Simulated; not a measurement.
# HoAs, a composed functional: a self-consistent calculation at fixed positions

Program: an electronic-structure code (development build), plane waves with its own PAW datasets. The cell matches entry 1008984 of the Crystallography Open Database, at 1.034 times its volume per atom.

## Input

Lengths are in Å, energies in eV and positions fractional. Keys for the starting density, mixing and convergence are left out.

```yaml
crystal:
  lattice:
    - [0.0, 2.916839, 2.916839]
    - [2.916839, 0.0, 2.916839]
    - [2.916839, 2.916839, 0.0]
  atoms:
    - { symbol: Ho, position: [0.5, 0.5, 0.5], spin: 4.0 }
    - { symbol: As, position: [0.0, 0.0, 0.0] }
kpoints:
  mp_grid: { grid: [3, 3, 3], shift: [0, 0, 0] }
magnetization:
  spin_polarized: true
scf:
  occupations: { method: fermi_dirac, width: 0.0861 }
hamiltonian:
  pseudopotentials: { kind: paw }
  xc:
    exchange: pbe
    correlation: pbe
    exx: { coeff: 0.154, omega: 0.306 }
basis:
  ecutwfc: 420
```

## Result

The hybrid ran on the mesh above. Its free energy and density were then corrected to a 5×5×5 mesh, by adding the change that a PBE run showed between the two meshes.

- Free energy: -16179.4245 eV per cell, -8089.7122 eV per atom (its zero depends on the PAW datasets)
- Valence electrons: 36
- Spin: collinear
- Total spin moment of the cell: about 4.1 μB

Electrons near each atom are the smooth valence density's integral over a sphere (radii in Å: Ho 1.40, As 1.40). The spheres may overlap, only waves up to 11 Å⁻¹ are summed, and the values aren't ionic charges. The spin moments are the program's own, from other spheres that don't overlap.

| Atom | Electrons | Spin moment, μB |
|---|---|---|
| Ho 1 | 18.71 | 4.01 |
| As 2 | 14.26 | -0.06 |

Long-wave Fourier components of the smooth valence density, as its integral over the cell times exp(-iG·r), in electrons:

| h k l | d, Å | Re | Im |
|---|---|---|---|
| 0 0 1 | 3.368 | -3.49 | 0.00 |
| 0 1 0 | 3.368 | -3.49 | 0.00 |
| 1 0 0 | 3.368 | -3.49 | 0.00 |
| 1 1 1 | 3.368 | -3.49 | 0.00 |
| 0 1 1 | 2.917 | 23.0 | 0.00 |
| 1 0 1 | 2.917 | 23.0 | 0.00 |
| 1 1 0 | 2.917 | 23.0 | 0.00 |
| 0 1 -1 | 2.062 | 16.9 | 0.00 |
| 1 0 -1 | 2.062 | 16.9 | 0.00 |
| 1 1 2 | 2.062 | 16.9 | 0.00 |
| 1 2 1 | 2.062 | 16.9 | 0.00 |
| 1 -1 0 | 2.062 | 16.9 | 0.00 |
| 2 1 1 | 2.062 | 16.9 | 0.00 |
| 0 1 2 | 1.759 | -1.67 | 0.00 |

This state isn't known to be the ground state. An open f shell has many self-consistent states, and a run often ends in a higher one.
